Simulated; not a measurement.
# NaCrSe2, a composed functional: a self-consistent calculation at fixed positions

Program: an electronic-structure code (development build), plane waves with its own PAW datasets. The cell is strained, with displaced atoms. It was generated, and needn't be a real material.

## Input

Lengths are in Å, energies in eV and positions fractional. Keys for the starting density, mixing and convergence are left out.

```yaml
crystal:
  lattice:
    - [1.792419, 3.1965, -0.029425]
    - [-1.786953, 3.193344, -0.076766]
    - [0.084414, -2.241629, 6.838914]
  atoms:
    - { symbol: Na, position: [0.483763, 0.532396, 0.460096] }
    - { symbol: Cr, position: [0.04231, 0.925194, 0.004021] }
    - { symbol: Se, position: [0.290102, 0.270101, 0.798745] }
    - { symbol: Se, position: [0.744499, 0.681297, 0.211254] }
kpoints:
  mp_grid: { grid: [6, 6, 3], shift: [0.0, 0.5, 0.5] }
magnetization:
  spin_polarized: false
scf:
  occupations: { method: fermi_dirac, width: 0.0318 }
  lower_state_search: "off"
hamiltonian:
  pseudopotentials: { kind: paw }
  xc: { exchange: r2scan, correlation: pbesol }
basis:
  ecutwfc: 500
```

## Result

- Free energy: -15846.8069 eV per cell, -3961.7017 eV per atom (its zero depends on the PAW datasets)
- Energy extrapolated to zero smearing: -15846.7950 eV per cell
- Valence electrons: 55
- k-points at the start of the run: 54
- Spin: not polarised

Electrons near each atom are the smooth valence density's integral over a sphere (radii in Å: Na 1.40, Cr 1.40, Se 1.40). The spheres may overlap, only waves up to 11 Å⁻¹ are summed, and the values aren't ionic charges.

| Atom | Electrons |
|---|---|
| Na 1 | 8.39 |
| Cr 2 | 13.41 |
| Se 3 | 15.23 |
| Se 4 | 15.29 |

Long-wave Fourier components of the smooth valence density, as the integral over the cell of the density times exp(-iG·r), in electrons:

| h k l | d, Å | Re | Im |
|---|---|---|---|
| 0 0 1 | 6.799 | 12.7 | -2.63 |
| 0 0 2 | 3.400 | -3.97 | 4.13 |
| 1 1 -1 | 3.171 | 6.40 | 4.80 |
| 1 0 0 | 3.092 | -0.64 | -2.84 |
| 0 1 0 | 3.065 | -4.15 | 4.80 |
| 1 1 0 | 3.019 | -4.20 | 0.37 |
| 0 1 -1 | 3.015 | -7.38 | -2.47 |
| 1 0 -1 | 2.982 | -5.95 | -1.57 |
| 1 1 -2 | 2.748 | 34.0 | 0.77 |
| 1 0 1 | 2.672 | 32.4 | -2.87 |
| 0 1 1 | 2.616 | 30.6 | 6.02 |
| 0 1 -2 | 2.525 | -2.56 | 7.03 |
| 1 1 1 | 2.475 | -10.2 | 0.43 |
| 1 0 -2 | 2.473 | -5.16 | 0.95 |

This state isn't known to be the ground state. Spin polarisation was switched off, and a magnetic state may lie much lower.
